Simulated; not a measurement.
# Nb2Br10, PBE: a self-consistent calculation at fixed positions

Program: an electronic-structure code (development build), plane waves with its own PAW datasets. The cell is disordered. It was generated, and needn't be a real material.

## Input

Lengths are in Å, energies in eV and positions fractional. Keys for the starting density, mixing and convergence are left out.

```yaml
crystal:
  lattice:
    - [7.515723, -0.386134, 0.607214]
    - [0.007131, 7.52998, 0.913192]
    - [-0.669028, 0.784542, 6.948626]
  atoms:
    - { symbol: Nb, position: [0.586124, 0.242186, 0.171538] }
    - { symbol: Nb, position: [0.862154, 0.519541, 0.765844] }
    - { symbol: Br, position: [0.641719, 0.722081, 0.135617] }
    - { symbol: Br, position: [0.620335, 0.929044, 0.610465] }
    - { symbol: Br, position: [0.115681, 0.857179, 0.877137] }
    - { symbol: Br, position: [0.003864, 0.367346, 0.253564] }
    - { symbol: Br, position: [0.928037, 0.863526, 0.361662] }
    - { symbol: Br, position: [0.194408, 0.235576, 0.931426] }
    - { symbol: Br, position: [0.247208, 0.06104, 0.466505] }
    - { symbol: Br, position: [0.406809, 0.597574, 0.842821] }
    - { symbol: Br, position: [0.24489, 0.610965, 0.440457] }
    - { symbol: Br, position: [0.500891, 0.306645, 0.629803] }
kpoints:
  mp_grid: { grid: [3, 3, 3], shift: [0.0, 0.0, 0.5] }
magnetization:
  spin_polarized: false
scf:
  occupations: { method: fermi_dirac }
  lower_state_search: "off"
hamiltonian:
  pseudopotentials: { kind: paw }
  xc: pbe
basis:
  ecutwfc: 420
```

## Result

- Free energy: -36926.9926 eV per cell, -3077.2494 eV per atom (its zero depends on the PAW datasets)
- Energy extrapolated to zero smearing: -36926.6434 eV per cell
- Valence electrons: 96
- k-points at the start of the run: 14
- Spin: not polarised

Electrons near each atom are the smooth valence density's integral over a sphere (radii in Å: Nb 1.40, Br 1.40). The spheres may overlap, only waves up to 11 Å⁻¹ are summed, and the values aren't ionic charges.

| Atom | Electrons |
|---|---|
| Nb 1 | 10.65 |
| Nb 2 | 10.63 |
| Br 3 | 5.85 |
| Br 4 | 5.88 |
| Br 5 | 5.88 |
| Br 6 | 5.86 |
| Br 7 | 5.83 |
| Br 8 | 5.92 |
| Br 9 | 5.87 |
| Br 10 | 5.84 |
| Br 11 | 5.87 |
| Br 12 | 5.87 |

Long-wave Fourier components of the smooth valence density, as its integral over the cell times exp(-iG·r), in electrons:

| h k l | d, Å | Re | Im |
|---|---|---|---|
| 1 0 0 | 7.543 | -3.20 | 0.55 |
| 0 1 0 | 7.377 | -8.01 | -2.95 |
| 0 0 1 | 6.836 | -0.72 | 2.54 |
| 0 1 1 | 5.709 | -14.2 | -11.2 |
| 1 -1 0 | 5.373 | 0.14 | -12.2 |
| 1 1 0 | 5.181 | -4.29 | 3.48 |
| 1 0 -1 | 5.096 | -3.35 | 1.92 |
| 1 0 1 | 5.035 | 2.78 | 4.15 |
| 1 -1 -1 | 4.638 | -1.36 | -1.40 |
| 0 1 -1 | 4.524 | 0.76 | 3.75 |
| 1 1 1 | 4.471 | 9.11 | -9.44 |
| 1 -1 1 | 3.904 | 6.93 | -0.99 |
| 1 1 -1 | 3.855 | -4.92 | -2.67 |
| 2 0 0 | 3.772 | 3.18 | -7.40 |

This state isn't known to be the ground state.
